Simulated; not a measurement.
# GeI2, a composed functional: a self-consistent calculation at fixed positions

Program: an electronic-structure code (development build), plane waves with its own PAW datasets. The cell is a known structure type with other elements put in, at an estimated volume. It was generated, and needn't be a real material.

## Input

Lengths are in Å, energies in eV and positions fractional. Keys for the starting density, mixing and convergence are left out.

```yaml
crystal:
  lattice:
    - [0.0, 4.016496, 4.016496]
    - [4.016496, 0.0, 4.016496]
    - [4.016496, 4.016496, 0.0]
  atoms:
    - { symbol: Ge, position: [0.0, 0.0, 0.0] }
    - { symbol: I, position: [0.25, 0.25, 0.25] }
    - { symbol: I, position: [0.75, 0.75, 0.75] }
kpoints:
  mp_grid: { grid: [2, 2, 2], shift: [0, 0, 0] }
magnetization:
  spin_polarized: false
scf:
  occupations: { method: fermi_dirac }
hamiltonian:
  pseudopotentials: { kind: paw }
  xc:
    exchange: hjs_pbesol
    correlation: pbesol
    exx: { coeff: 0.205, omega: 0.295 }
basis:
  ecutwfc: 420
```

## Result

The hybrid ran on the mesh above. Its free energy and density were then corrected to a 4×4×4 mesh, by adding the change that a PBEsol run showed between the two meshes.

- Free energy: -19170.9082 eV per cell, -6390.3027 eV per atom (its zero depends on the PAW datasets)
- Valence electrons: 48
- k-points at the start of the run: 3
- Spin: not polarised

Electrons near each atom are the smooth valence density's integral over a sphere (radii in Å: Ge 1.40, I 1.40). The spheres may overlap, only waves up to 11 Å⁻¹ are summed, and the values aren't ionic charges.

| Atom | Electrons |
|---|---|
| Ge 1 | 12.04 |
| I 2 | 14.98 |
| I 3 | 14.98 |

Long-wave Fourier components of the smooth valence density, as its integral over the cell times exp(-iG·r), in electrons:

| h k l | d, Å | Re | Im |
|---|---|---|---|
| 0 0 1 | 4.638 | 11.3 | 0.00 |
| 0 1 0 | 4.638 | 11.3 | 0.00 |
| 1 0 0 | 4.638 | 11.3 | 0.00 |
| 1 1 1 | 4.638 | 11.3 | 0.00 |
| 0 1 1 | 4.016 | -14.1 | 0.00 |
| 1 0 1 | 4.016 | -14.1 | 0.00 |
| 1 1 0 | 4.016 | -14.1 | 0.00 |
| 0 1 -1 | 2.840 | 28.4 | 0.00 |
| 1 0 -1 | 2.840 | 28.4 | 0.00 |
| 1 1 2 | 2.840 | 28.4 | 0.00 |
| 1 2 1 | 2.840 | 28.4 | 0.00 |
| 1 -1 0 | 2.840 | 28.4 | 0.00 |
| 2 1 1 | 2.840 | 28.4 | 0.00 |
| 0 1 2 | 2.422 | 8.32 | 0.00 |

This state isn't known to be the ground state.
